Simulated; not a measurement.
# Tl3Cl3, PBE: a self-consistent calculation at fixed positions

Program: an electronic-structure code (development build), plane waves with its own PAW datasets. The cell is a slab in vacuum. It was generated, and needn't be a real material.

## Input

Lengths are in Å, energies in eV and positions fractional. Keys for the starting density, mixing and convergence are left out.

```yaml
crystal:
  lattice:
    - [3.913737, 0.0, 0.0]
    - [0.018506, -3.871593, 0.0]
    - [0.0, 0.0, 26.56062169]
  atoms:
    - { symbol: Tl, position: [0.020913, 0.950021, 0.32002263] }
    - { symbol: Tl, position: [0.944578, 0.00831, 0.47277411] }
    - { symbol: Tl, position: [0.048547, 0.922799, 0.60514569] }
    - { symbol: Cl, position: [0.451112, 0.605975, 0.40723622] }
    - { symbol: Cl, position: [0.477433, 0.459675, 0.54566523] }
    - { symbol: Cl, position: [0.481538, 0.419235, 0.67997737] }
kpoints:
  mp_grid: { grid: [5, 5, 1], shift: [0.5, 0.5, 0.0] }
magnetization:
  spin_polarized: false
scf:
  occupations: { method: gaussian, width: 0.1384 }
  lower_state_search: "off"
hamiltonian:
  pseudopotentials: { kind: paw }
  xc: pbe
efield:
  axis: 3
  dipole_correction: true
basis:
  ecutwfc: 420
```

## Result

- Free energy: -37574.5534 eV per cell, -6262.4256 eV per atom (its zero depends on the PAW datasets)
- Energy extrapolated to zero smearing: -37574.5270 eV per cell
- Valence electrons: 60
- k-points at the start of the run: 13
- Spin: not polarised

Electrons near each atom are the smooth valence density's integral over a sphere (radii in Å: Tl 1.40, Cl 1.28). The spheres may overlap, only waves up to 11 Å⁻¹ are summed, and the values aren't ionic charges.

| Atom | Electrons |
|---|---|
| Tl 1 | 11.10 |
| Tl 2 | 11.13 |
| Tl 3 | 11.11 |
| Cl 4 | 6.15 |
| Cl 5 | 6.17 |
| Cl 6 | 6.01 |

Long-wave Fourier components of the smooth valence density, as its integral over the cell times exp(-iG·r), in electrons:

| h k l | d, Å | Re | Im |
|---|---|---|---|
| 0 0 1 | 26.561 | -43.7 | -1.45 |
| 0 0 2 | 13.280 | 10.9 | -0.91 |
| 0 0 3 | 8.854 | 9.13 | 4.81 |
| 0 0 4 | 6.640 | -6.08 | -4.36 |
| 0 0 5 | 5.312 | -4.75 | -2.28 |
| 0 0 6 | 4.427 | 5.57 | 10.1 |
| 1 0 0 | 3.914 | 11.1 | -3.42 |
| 1 0 1 | 3.872 | -6.94 | -5.39 |
| 1 0 -1 | 3.872 | -8.84 | 8.74 |
| 0 1 0 | 3.872 | 12.0 | 5.65 |
| 0 1 1 | 3.831 | -4.89 | -11.1 |
| 0 1 -1 | 3.831 | -12.5 | 2.88 |
| 0 0 7 | 3.794 | 3.19 | -12.4 |
| 1 0 2 | 3.754 | -0.58 | 5.22 |

This state isn't known to be the ground state.
